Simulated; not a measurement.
# Si8Cu8Lu8, revPBE: a self-consistent calculation at fixed positions

Program: an electronic-structure code (development build), plane waves with its own PAW datasets. The cell is a crystal's, with a point defect. It was generated, and needn't be a real material.

## Input

Lengths are in Å, energies in eV and positions fractional. Keys for the starting density, mixing and convergence are left out.

```yaml
crystal:
  lattice:
    - [4.083421, 7.185713, -0.070716]
    - [-3.855029, 7.05385, 0.218687]
    - [-0.246658, 0.072813, 6.923271]
  atoms:
    - { symbol: Si, position: [0.161627, 0.169325, 0.752565] }
    - { symbol: Si, position: [0.165122, 0.660697, 0.754922] }
    - { symbol: Si, position: [0.667364, 0.165861, 0.756993] }
    - { symbol: Si, position: [0.668246, 0.665539, 0.753395] }
    - { symbol: Si, position: [0.33428, 0.335741, 0.249681] }
    - { symbol: Si, position: [0.334906, 0.828032, 0.246044] }
    - { symbol: Cu, position: [0.829375, 0.335726, 0.246385] }
    - { symbol: Si, position: [0.840611, 0.825559, 0.252642] }
    - { symbol: Cu, position: [0.160354, 0.169027, 0.249816] }
    - { symbol: Si, position: [0.166462, 0.667249, 0.252237] }
    - { symbol: Cu, position: [0.658479, 0.175752, 0.246773] }
    - { symbol: Cu, position: [0.666606, 0.667275, 0.253803] }
    - { symbol: Cu, position: [0.342896, 0.324352, 0.758124] }
    - { symbol: Cu, position: [0.331214, 0.830215, 0.746004] }
    - { symbol: Cu, position: [0.831983, 0.333399, 0.751347] }
    - { symbol: Cu, position: [0.83154, 0.830937, 0.746682] }
    - { symbol: Lu, position: [0.99227, 0.00284, 0.000144] }
    - { symbol: Lu, position: [0.993002, 0.505231, 0.999183] }
    - { symbol: Lu, position: [0.501137, 0.007364, 0.999364] }
    - { symbol: Lu, position: [0.499547, 0.496548, 0.001059] }
    - { symbol: Lu, position: [5.6e-05, 0.001723, 0.497259] }
    - { symbol: Lu, position: [0.994282, 0.508501, 0.499591] }
    - { symbol: Lu, position: [0.497553, 0.992676, 0.505713] }
    - { symbol: Lu, position: [0.494635, 0.500577, 0.498874] }
kpoints:
  mp_grid: { grid: [3, 3, 3], shift: [0.5, 0.5, 0.5] }
magnetization:
  spin_polarized: false
scf:
  occupations: { method: fermi_dirac }
  lower_state_search: "off"
hamiltonian:
  pseudopotentials: { kind: paw }
  xc: revpbe
basis:
  ecutwfc: 420
```

## Result

- Free energy: -176075.5317 eV per cell, -7336.4805 eV per atom (its zero depends on the PAW datasets)
- Energy extrapolated to zero smearing: -176075.3463 eV per cell
- Valence electrons: 384
- k-points at the start of the run: 14
- Spin: not polarised

Electrons near each atom are the smooth valence density's integral over a sphere (radii in Å: Si 1.40, Cu 1.40, Lu 1.40). The spheres may overlap, only waves up to 11 Å⁻¹ are summed, and the values aren't ionic charges.

| Atom | Electrons |
|---|---|
| Si 1 | 3.63 |
| Si 2 | 3.65 |
| Si 3 | 3.72 |
| Si 4 | 3.69 |
| Si 5 | 3.72 |
| Si 6 | 3.68 |
| Cu 7 | 18.86 |
| Si 8 | 3.71 |
| Cu 9 | 18.86 |
| Si 10 | 3.83 |
| Cu 11 | 18.92 |
| Cu 12 | 18.92 |
| Cu 13 | 19.00 |
| Cu 14 | 18.92 |
| Cu 15 | 18.99 |
| Cu 16 | 19.00 |
| Lu 17 | 23.03 |
| Lu 18 | 23.03 |
| Lu 19 | 23.01 |
| Lu 20 | 23.03 |
| Lu 21 | 22.96 |
| Lu 22 | 23.02 |
| Lu 23 | 22.97 |
| Lu 24 | 23.01 |

Long-wave Fourier components of the smooth valence density, as the integral over the cell of the density times exp(-iG·r), in electrons:

| h k l | d, Å | Re | Im |
|---|---|---|---|
| 1 1 0 | 7.115 | 0.96 | -23.8 |
| 1 0 0 | 7.022 | -1.37 | 28.3 |
| 0 0 1 | 6.908 | 0.98 | 0.27 |
| 0 1 0 | 6.823 | -1.41 | -25.2 |
| 1 0 -1 | 5.061 | -24.9 | 3.36 |
| 0 1 1 | 5.043 | -25.9 | -3.39 |
| 1 1 1 | 5.014 | -25.2 | 1.53 |
| 1 1 -1 | 4.901 | 25.6 | 5.63 |
| 1 0 1 | 4.799 | 24.2 | 0.79 |
| 0 1 -1 | 4.686 | 24.6 | -8.03 |
| 2 1 0 | 4.131 | -0.12 | -5.06 |
| 1 2 0 | 4.010 | 0.17 | -4.13 |
| 1 -1 0 | 3.960 | 0.11 | -4.98 |
| 2 1 -1 | 3.574 | 0.47 | -1.51 |

This state isn't known to be the ground state.
